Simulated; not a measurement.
# Nd3AuIn3Ge2, PBE: a self-consistent calculation at fixed positions

Program: an electronic-structure code (development build), plane waves with its own PAW datasets. The cell is a known structure type with other elements put in, then strained and with its atoms displaced. It was generated, and needn't be a real material.

## Input

Lengths are in Å, energies in eV and positions fractional. Keys for the starting density, mixing and convergence are left out.

```yaml
crystal:
  lattice:
    - [7.474418, 0.200574, 0.068715]
    - [-3.563507, 6.282157, -0.036743]
    - [0.041528, -0.001664, 4.377497]
  atoms:
    - { symbol: Nd, position: [0.417244, 0.999934, 0.528956], spin: 3.0 }
    - { symbol: Nd, position: [0.593875, 0.582774, 0.487891], spin: 3.0 }
    - { symbol: Nd, position: [0.001813, 0.423278, 0.502269], spin: 3.0 }
    - { symbol: Au, position: [0.994762, 0.989108, 0.515512] }
    - { symbol: In, position: [0.743805, 0.976141, 0.988703] }
    - { symbol: In, position: [0.268311, 0.231394, 0.0085] }
    - { symbol: In, position: [0.018989, 0.759479, 0.985937] }
    - { symbol: Ge, position: [0.338335, 0.663517, 0.003647] }
    - { symbol: Ge, position: [0.643654, 0.310713, 0.99075] }
kpoints:
  mp_grid: { grid: [3, 3, 4], shift: [0.0, 0.0, 0.5] }
magnetization:
  spin_polarized: true
scf:
  occupations: { method: fermi_dirac }
hamiltonian:
  pseudopotentials: { kind: paw }
  xc: pbe
basis:
  ecutwfc: 420
```

## Result

- Free energy: -60530.9518 eV per cell, -6725.6613 eV per atom (its zero depends on the PAW datasets)
- Energy extrapolated to zero smearing: -60530.7466 eV per cell
- Valence electrons: 128
- k-points at the start of the run: 18
- Spin: collinear
- Total spin moment of the cell: about 10.9 μB

Electrons near each atom are the smooth valence density's integral over a sphere (radii in Å: Nd 1.40, Au 1.40, In 1.40, Ge 1.40). The spheres may overlap, only waves up to 11 Å⁻¹ are summed, and the values aren't ionic charges. The spin moments are the program's own, from other spheres that don't overlap.

| Atom | Electrons | Spin moment, μB |
|---|---|---|
| Nd 1 | 11.66 | 3.27 |
| Nd 2 | 11.62 | 3.35 |
| Nd 3 | 11.58 | 3.41 |
| Au 4 | 18.00 | 0.01 |
| In 5 | 11.56 | 0.01 |
| In 6 | 11.61 | 0.00 |
| In 7 | 11.61 | 0.01 |
| Ge 8 | 13.03 | -0.03 |
| Ge 9 | 13.09 | -0.03 |

Long-wave Fourier components of the smooth valence density, as its integral over the cell times exp(-iG·r), in electrons:

| h k l | d, Å | Re | Im |
|---|---|---|---|
| 1 0 0 | 6.600 | 3.75 | -1.00 |
| 0 1 0 | 6.375 | 10.1 | 2.38 |
| 1 -1 0 | 6.296 | 7.70 | -4.04 |
| 0 0 1 | 4.377 | 9.22 | 4.04 |
| 1 1 0 | 3.783 | 15.1 | 6.54 |
| 2 -1 0 | 3.733 | 12.3 | 0.42 |
| 1 0 1 | 3.674 | -13.6 | -1.40 |
| 1 -1 1 | 3.622 | -7.23 | -1.96 |
| 1 0 -1 | 3.621 | -12.2 | -3.79 |
| 0 1 -1 | 3.611 | -6.30 | -4.33 |
| 1 -2 0 | 3.611 | 21.6 | -1.17 |
| 0 1 1 | 3.606 | -6.83 | 3.11 |
| 1 -1 -1 | 3.566 | -10.2 | 0.67 |
| 2 0 0 | 3.300 | 11.3 | -1.29 |

This state isn't known to be the ground state. An open f shell has many self-consistent states, and a run often ends in a higher one.
